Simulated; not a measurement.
# Cu4La, a composed functional: a self-consistent calculation at fixed positions

Program: an electronic-structure code (development build), plane waves with its own PAW datasets. The cell is a crystal's, with a point defect. It was generated, and needn't be a real material.

## Input

Lengths are in Å, energies in eV and positions fractional. Keys for the starting density, mixing and convergence are left out.

```yaml
crystal:
  lattice:
    - [4.3645, 0.001673, 0.008228]
    - [-2.173593, 3.776002, 3.822892]
    - [2.188008, -3.779889, 3.834962]
  atoms:
    - { symbol: Cu, position: [0.363805, 0.099852, 0.399121] }
    - { symbol: Cu, position: [0.29846, 0.579522, 0.92981] }
    - { symbol: Cu, position: [0.673833, 0.453219, 0.093452] }
    - { symbol: Cu, position: [0.612671, 0.940676, 0.581943] }
    - { symbol: La, position: [0.037745, 0.026877, 0.965165] }
kpoints:
  mp_grid: { grid: [5, 4, 4], shift: [0.0, 0.5, 0.5] }
magnetization:
  spin_polarized: false
scf:
  occupations: { method: fermi_dirac }
  lower_state_search: "off"
hamiltonian:
  pseudopotentials: { kind: paw }
  xc: { exchange: { slater: 0.36, rpbe: 0.64 }, correlation: pbe }
basis:
  ecutwfc: 420
```

## Result

- Free energy: -32535.2222 eV per cell, -6507.0444 eV per atom (its zero depends on the PAW datasets)
- Energy extrapolated to zero smearing: -32535.1842 eV per cell
- Valence electrons: 87
- k-points at the start of the run: 40
- Spin: not polarised

Electrons near each atom are the smooth valence density's integral over a sphere (radii in Å: Cu 1.40, La 1.40). The spheres may overlap, only waves up to 11 Å⁻¹ are summed, and the values aren't ionic charges.

| Atom | Electrons |
|---|---|
| Cu 1 | 18.40 |
| Cu 2 | 18.35 |
| Cu 3 | 18.38 |
| Cu 4 | 18.38 |
| La 5 | 8.17 |

Long-wave Fourier components of the smooth valence density, as its integral over the cell times exp(-iG·r), in electrons:

| h k l | d, Å | Re | Im |
|---|---|---|---|
| 0 0 1 | 5.382 | 8.45 | -2.26 |
| 0 1 0 | 5.376 | 5.82 | -1.87 |
| 0 1 1 | 3.829 | -57.4 | 8.00 |
| 1 0 1 | 3.798 | 16.0 | 0.85 |
| 1 -1 0 | 3.786 | -3.78 | -2.25 |
| 1 0 0 | 3.781 | -29.2 | -4.03 |
| 0 1 -1 | 3.779 | -29.2 | 1.29 |
| 1 -1 1 | 3.778 | -18.8 | -3.30 |
| 1 0 2 | 2.694 | 29.1 | 1.56 |
| 1 1 1 | 2.694 | 28.8 | -1.16 |
| 0 0 2 | 2.691 | 28.3 | 0.64 |
| 0 2 0 | 2.688 | 36.5 | -8.79 |
| 1 -1 -1 | 2.687 | 36.8 | 5.56 |
| 1 -2 0 | 2.684 | 18.9 | 5.27 |

This state isn't known to be the ground state.
